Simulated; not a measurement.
# Hg2Pd4Si6, PBE: a self-consistent calculation at fixed positions

Program: an electronic-structure code (development build), plane waves with its own PAW datasets. The cell is a slab in vacuum. It was generated, and needn't be a real material.

## Input

Lengths are in Å, energies in eV and positions fractional. Keys for the starting density, mixing and convergence are left out.

```yaml
crystal:
  lattice:
    - [11.811989, 0.0, 0.0]
    - [0.01526, -9.378088, 0.0]
    - [0.0, 0.0, 13.757271]
  atoms:
    - { symbol: Hg, position: [0.89807, 0.608789, 0.046282] }
    - { symbol: Hg, position: [0.654651, 0.402977, 0.093392] }
    - { symbol: Pd, position: [0.368245, 0.031968, 0.033661] }
    - { symbol: Pd, position: [0.142575, 0.939979, 0.105718] }
    - { symbol: Pd, position: [0.887514, 0.270064, 0.038064] }
    - { symbol: Pd, position: [0.641447, 0.696125, 0.106407] }
    - { symbol: Si, position: [0.2346, 0.23002, 0.073753] }
    - { symbol: Si, position: [0.468998, 0.780948, 0.00705] }
    - { symbol: Si, position: [0.448995, 0.423366, 0.025115] }
    - { symbol: Si, position: [0.224932, 0.580062, 0.070909] }
    - { symbol: Si, position: [0.585546, 0.12667, 0.100735] }
    - { symbol: Si, position: [0.822101, 0.857866, 0.068075] }
kpoints:
  mp_grid: { grid: [2, 2, 1], shift: [0.0, 0.5, 0.0] }
magnetization:
  spin_polarized: false
scf:
  occupations: { method: fermi_dirac }
  lower_state_search: "off"
hamiltonian:
  pseudopotentials: { kind: paw }
  xc: pbe
basis:
  ecutwfc: 420
```

## Result

- Free energy: -59313.9829 eV per cell, -4942.8319 eV per atom (its zero depends on the PAW datasets)
- Energy extrapolated to zero smearing: -59313.7833 eV per cell
- Valence electrons: 136
- k-points at the start of the run: 2
- Spin: not polarised

Electrons near each atom are the smooth valence density's integral over a sphere (radii in Å: Hg 1.40, Pd 1.40, Si 1.40). The spheres may overlap, only waves up to 11 Å⁻¹ are summed, and the values aren't ionic charges.

| Atom | Electrons |
|---|---|
| Hg 1 | 18.49 |
| Hg 2 | 18.56 |
| Pd 3 | 17.05 |
| Pd 4 | 16.88 |
| Pd 5 | 16.88 |
| Pd 6 | 17.06 |
| Si 7 | 2.69 |
| Si 8 | 2.70 |
| Si 9 | 2.70 |
| Si 10 | 2.52 |
| Si 11 | 2.62 |
| Si 12 | 2.77 |

Long-wave Fourier components of the smooth valence density, as its integral over the cell times exp(-iG·r), in electrons:

| h k l | d, Å | Re | Im |
|---|---|---|---|
| 0 0 1 | 13.757 | 117 | -53.8 |
| 1 0 0 | 11.812 | -1.74 | 21.9 |
| 0 1 0 | 9.378 | -5.67 | 3.36 |
| 1 0 1 | 8.962 | 11.0 | 20.9 |
| 1 0 -1 | 8.962 | -10.9 | 16.1 |
| 0 1 1 | 7.749 | 0.16 | 3.46 |
| 0 1 -1 | 7.749 | -10.4 | -1.81 |
| 1 1 0 | 7.351 | -1.64 | -44.6 |
| 1 -1 0 | 7.339 | -1.86 | -44.7 |
| 0 0 2 | 6.879 | 72.2 | -84.2 |
| 1 1 1 | 6.483 | -22.5 | -44.0 |
| 1 1 -1 | 6.483 | 14.0 | -33.1 |
| 1 -1 1 | 6.475 | -25.8 | -45.0 |
| 1 -1 -1 | 6.475 | 15.1 | -31.3 |

This state isn't known to be the ground state.
